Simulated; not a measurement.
# GeMg2, a composed functional: a self-consistent calculation at fixed positions

Program: an electronic-structure code (development build), plane waves with its own PAW datasets. The cell matches entry 9009014 of the Crystallography Open Database, at 1.005 times its volume per atom.

## Input

Lengths are in Å, energies in eV and positions fractional. Keys for the starting density, mixing and convergence are left out.

```yaml
crystal:
  lattice:
    - [0.0, 3.194294, 3.194294]
    - [3.194294, 0.0, 3.194294]
    - [3.194294, 3.194294, 0.0]
  atoms:
    - { symbol: Ge, position: [0.0, 0.0, 0.0] }
    - { symbol: Mg, position: [0.25, 0.25, 0.25] }
    - { symbol: Mg, position: [0.75, 0.75, 0.75] }
kpoints:
  mp_grid: { grid: [3, 3, 3], shift: [0, 0, 0] }
magnetization:
  spin_polarized: false
scf:
  occupations: { method: gaussian, width: 0.0275 }
hamiltonian:
  pseudopotentials: { kind: paw }
  xc: { exchange: pbe, correlation: pbe, exx: { coeff: 0.191 } }
basis:
  ecutwfc: 420
```

## Result

The hybrid ran on the mesh above. Its free energy and density were then corrected to a 5×5×5 mesh, by adding the change that a PBE run showed between the two meshes.

- Free energy: -8144.7941 eV per cell, -2714.9314 eV per atom (its zero depends on the PAW datasets)
- Valence electrons: 34
- k-points at the start of the run: 4
- Spin: not polarised

Electrons near each atom are the smooth valence density's integral over a sphere (radii in Å: Ge 1.40, Mg 1.40). The spheres may overlap, only waves up to 11 Å⁻¹ are summed, and the values aren't ionic charges.

| Atom | Electrons |
|---|---|
| Ge 1 | 13.11 |
| Mg 2 | 8.93 |
| Mg 3 | 8.93 |

Long-wave Fourier components of the smooth valence density, as its integral over the cell times exp(-iG·r), in electrons:

| h k l | d, Å | Re | Im |
|---|---|---|---|
| 0 1 0 | 3.688 | 10.9 | 0.00 |
| 1 0 0 | 3.688 | 10.9 | 0.00 |
| 1 1 1 | 3.688 | 10.9 | 0.00 |
| 0 0 1 | 3.688 | 10.9 | 0.00 |
| 0 1 1 | 3.194 | -4.41 | 0.00 |
| 1 0 1 | 3.194 | -4.41 | 0.00 |
| 1 1 0 | 3.194 | -4.41 | 0.00 |
| 1 1 2 | 2.259 | 20.3 | 0.00 |
| 1 2 1 | 2.259 | 20.3 | 0.00 |
| 1 -1 0 | 2.259 | 20.3 | 0.00 |
| 2 1 1 | 2.259 | 20.3 | 0.00 |
| 0 1 -1 | 2.259 | 20.3 | 0.00 |
| 1 0 -1 | 2.259 | 20.3 | 0.00 |
| 0 1 2 | 1.926 | 6.94 | 0.00 |

This state isn't known to be the ground state.
